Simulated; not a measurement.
# Y2Cu2O4, r2SCAN: a self-consistent calculation at fixed positions

Program: an electronic-structure code (development build), plane waves with its own PAW datasets. The cell is a known structure type with other elements put in, then strained and with its atoms displaced. It was generated, and needn't be a real material.

## Input

Lengths are in Å, energies in eV and positions fractional. Keys for the starting density, mixing and convergence are left out.

```yaml
crystal:
  lattice:
    - [3.35417, 0.02922, 0.054266]
    - [-1.65178, 2.920084, 0.125952]
    - [0.191946, 0.625245, 12.081999]
  atoms:
    - { symbol: "Y", position: [0.016763, 0.009503, 0.998516] }
    - { symbol: "Y", position: [0.002449, 0.979921, 0.496266] }
    - { symbol: Cu, position: [0.344428, 0.664579, 0.252203] }
    - { symbol: Cu, position: [0.655466, 0.328543, 0.747134] }
    - { symbol: O, position: [0.348031, 0.647223, 0.08583] }
    - { symbol: O, position: [0.679413, 0.307091, 0.586881] }
    - { symbol: O, position: [0.339958, 0.644233, 0.423649] }
    - { symbol: O, position: [0.657669, 0.327604, 0.91883] }
kpoints:
  mp_grid: { grid: [6, 6, 2], shift: [0.5, 0.0, 0.5] }
magnetization:
  spin_polarized: false
scf:
  occupations: { method: fermi_dirac }
  lower_state_search: "off"
hamiltonian:
  pseudopotentials: { kind: paw }
  xc: r2scan
basis:
  ecutwfc: 500
```

## Result

- Free energy: -23264.4972 eV per cell, -2908.0621 eV per atom (its zero depends on the PAW datasets)
- Energy extrapolated to zero smearing: -23264.4972 eV per cell
- Valence electrons: 84
- k-points at the start of the run: 36
- Spin: not polarised

Electrons near each atom are the smooth valence density's integral over a sphere (radii in Å: Y 1.40, Cu 1.40, O 0.95). The spheres may overlap, only waves up to 11 Å⁻¹ are summed, and the values aren't ionic charges.

| Atom | Electrons |
|---|---|
| Y 1 | 9.35 |
| Y 2 | 9.36 |
| Cu 3 | 18.28 |
| Cu 4 | 18.36 |
| O 5 | 5.77 |
| O 6 | 5.78 |
| O 7 | 5.83 |
| O 8 | 5.81 |

Long-wave Fourier components of the smooth valence density, as the integral over the cell of the density times exp(-iG·r), in electrons:

| h k l | d, Å | Re | Im |
|---|---|---|---|
| 0 0 1 | 12.029 | -0.65 | 0.06 |
| 0 0 2 | 6.014 | -6.03 | -0.18 |
| 0 0 3 | 4.010 | 1.18 | -0.25 |
| 0 0 4 | 3.007 | 31.1 | 1.78 |
| 1 0 0 | 2.927 | -15.2 | -0.27 |
| 0 1 0 | 2.923 | -13.1 | -1.02 |
| 0 1 1 | 2.910 | 32.5 | 0.46 |
| 1 0 1 | 2.897 | -31.6 | -0.30 |
| 1 -1 0 | 2.890 | -10.8 | 0.67 |
| 1 -1 -1 | 2.826 | -31.7 | 1.62 |
| 1 -1 1 | 2.794 | 33.8 | -2.09 |
| 1 0 -1 | 2.794 | 30.3 | -0.59 |
| 0 1 -1 | 2.775 | -31.8 | -2.05 |
| 0 1 2 | 2.742 | 17.9 | 0.41 |

This state isn't known to be the ground state.
